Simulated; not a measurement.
# Pb2Se2, r2SCAN: a self-consistent calculation at fixed positions

Program: an electronic-structure code (development build), plane waves with its own PAW datasets. The cell is strained, with displaced atoms. It was generated, and needn't be a real material.

## Input

Lengths are in Å, energies in eV and positions fractional. Keys for the starting density, mixing and convergence are left out.

```yaml
crystal:
  lattice:
    - [-3.062918, 6.082941, 3.054294]
    - [3.072017, 0.002802, 3.057788]
    - [3.091512, 3.064114, -0.016693]
  atoms:
    - { symbol: Pb, position: [0.994317, 0.998918, 0.003662] }
    - { symbol: Pb, position: [0.487434, 0.504387, 0.00314] }
    - { symbol: Se, position: [0.249249, 0.74607, 0.478253] }
    - { symbol: Se, position: [0.775863, 0.229039, 0.4965] }
kpoints:
  mp_grid: { grid: [3, 5, 5], shift: [0.5, 0.0, 0.5] }
magnetization:
  spin_polarized: false
scf:
  occupations: { method: fermi_dirac, width: 0.0164 }
  lower_state_search: "off"
hamiltonian:
  pseudopotentials: { kind: paw }
  xc: r2scan
basis:
  ecutwfc: 500
```

## Result

- Free energy: -34800.5503 eV per cell, -8700.1376 eV per atom (its zero depends on the PAW datasets)
- Energy extrapolated to zero smearing: -34800.5503 eV per cell
- Valence electrons: 60
- k-points at the start of the run: 38
- Spin: not polarised

Electrons near each atom are the smooth valence density's integral over a sphere (radii in Å: Pb 1.40, Se 1.40). The spheres may overlap, only waves up to 11 Å⁻¹ are summed, and the values aren't ionic charges.

| Atom | Electrons |
|---|---|
| Pb 1 | 11.88 |
| Pb 2 | 11.84 |
| Se 3 | 15.01 |
| Se 4 | 15.01 |

Long-wave Fourier components of the smooth valence density, as its integral over the cell times exp(-iG·r), in electrons:

| h k l | d, Å | Re | Im |
|---|---|---|---|
| 1 0 0 | 7.058 | 2.51 | -0.71 |
| 0 1 1 | 3.710 | 0.11 | 0.29 |
| 1 0 1 | 3.701 | -3.44 | -0.42 |
| 0 1 0 | 3.696 | 1.33 | 0.41 |
| 0 0 1 | 3.562 | -6.68 | -2.28 |
| 1 1 1 | 3.536 | -6.63 | -1.44 |
| 1 -1 0 | 3.532 | -6.31 | 4.88 |
| 2 0 0 | 3.529 | -6.27 | 5.68 |
| 1 -1 -1 | 3.079 | 36.8 | -3.90 |
| 1 1 0 | 3.065 | 37.4 | 0.69 |
| 2 0 1 | 3.052 | 36.6 | -0.31 |
| 1 0 -1 | 2.831 | -0.50 | -0.20 |
| 2 -1 0 | 2.803 | -4.31 | 0.23 |
| 2 1 1 | 2.801 | -3.49 | -0.39 |

This state isn't known to be the ground state.
